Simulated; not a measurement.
# Ge8Li4Ca4, PBE: a self-consistent calculation at fixed positions

Program: an electronic-structure code (development build), plane waves with its own PAW datasets. The cell is strained, with displaced atoms. It was generated, and needn't be a real material.

## Input

Lengths are in Å, energies in eV and positions fractional. Keys for the starting density, mixing and convergence are left out.

```yaml
crystal:
  lattice:
    - [8.027686, 0.033825, 0.008924]
    - [0.016472, 3.931536, 0.002021]
    - [0.011909, 0.005538, 10.692851]
  atoms:
    - { symbol: Ge, position: [0.653087, 0.261999, 0.6762] }
    - { symbol: Ge, position: [0.838407, 0.738098, 0.181105] }
    - { symbol: Ge, position: [0.164057, 0.249892, 0.824139] }
    - { symbol: Ge, position: [0.335524, 0.748822, 0.323117] }
    - { symbol: Li, position: [0.98924, 0.253844, 0.617572] }
    - { symbol: Li, position: [0.51264, 0.752164, 0.113311] }
    - { symbol: Li, position: [0.494753, 0.264036, 0.88109] }
    - { symbol: Li, position: [0.006739, 0.760598, 0.381351] }
    - { symbol: Ge, position: [0.228874, 0.247829, 0.439701] }
    - { symbol: Ge, position: [0.261762, 0.758297, 0.934067] }
    - { symbol: Ge, position: [0.732349, 0.255612, 0.063607] }
    - { symbol: Ge, position: [0.773464, 0.752843, 0.557983] }
    - { symbol: Ca, position: [0.137856, 0.254403, 0.135823] }
    - { symbol: Ca, position: [0.36932, 0.75109, 0.631992] }
    - { symbol: Ca, position: [0.639727, 0.24677, 0.363424] }
    - { symbol: Ca, position: [0.863548, 0.749324, 0.863583] }
kpoints:
  mp_grid: { grid: [3, 5, 2], shift: [0.0, 0.5, 0.5] }
magnetization:
  spin_polarized: false
scf:
  occupations: { method: gaussian, width: 0.1059 }
  lower_state_search: "off"
hamiltonian:
  pseudopotentials: { kind: paw }
  xc: pbe
basis:
  ecutwfc: 420
```

## Result

- Free energy: -42454.2447 eV per cell, -2653.3903 eV per atom (its zero depends on the PAW datasets)
- Energy extrapolated to zero smearing: -42454.2258 eV per cell
- Valence electrons: 164
- k-points at the start of the run: 15
- Spin: not polarised

Electrons near each atom are the smooth valence density's integral over a sphere (radii in Å: Ge 1.40, Li 1.40, Ca 1.40). The spheres may overlap, only waves up to 11 Å⁻¹ are summed, and the values aren't ionic charges.

| Atom | Electrons |
|---|---|
| Ge 1 | 13.01 |
| Ge 2 | 13.03 |
| Ge 3 | 13.07 |
| Ge 4 | 13.02 |
| Li 5 | 2.79 |
| Li 6 | 2.76 |
| Li 7 | 2.77 |
| Li 8 | 2.84 |
| Ge 9 | 13.01 |
| Ge 10 | 13.05 |
| Ge 11 | 13.01 |
| Ge 12 | 12.99 |
| Ca 13 | 8.44 |
| Ca 14 | 8.44 |
| Ca 15 | 8.45 |
| Ca 16 | 8.44 |

Long-wave Fourier components of the smooth valence density, as its integral over the cell times exp(-iG·r), in electrons:

| h k l | d, Å | Re | Im |
|---|---|---|---|
| 0 0 1 | 10.693 | -0.79 | -0.32 |
| 1 0 0 | 8.027 | 0.53 | -0.20 |
| 1 0 1 | 6.427 | 14.6 | -1.18 |
| 1 0 -1 | 6.413 | 12.4 | 0.62 |
| 0 0 2 | 5.346 | 1.77 | 0.88 |
| 1 0 2 | 4.454 | 42.7 | 1.26 |
| 1 0 -2 | 4.445 | -41.3 | -1.34 |
| 2 0 0 | 4.014 | -57.8 | -0.97 |
| 0 1 0 | 3.931 | -1.32 | 0.00 |
| 2 0 1 | 3.760 | 10.2 | 0.40 |
| 2 0 -1 | 3.755 | -11.6 | -3.14 |
| 0 1 1 | 3.691 | 8.15 | -0.28 |
| 0 1 -1 | 3.689 | -9.20 | -0.77 |
| 0 0 3 | 3.564 | -1.99 | 1.41 |

This state isn't known to be the ground state.
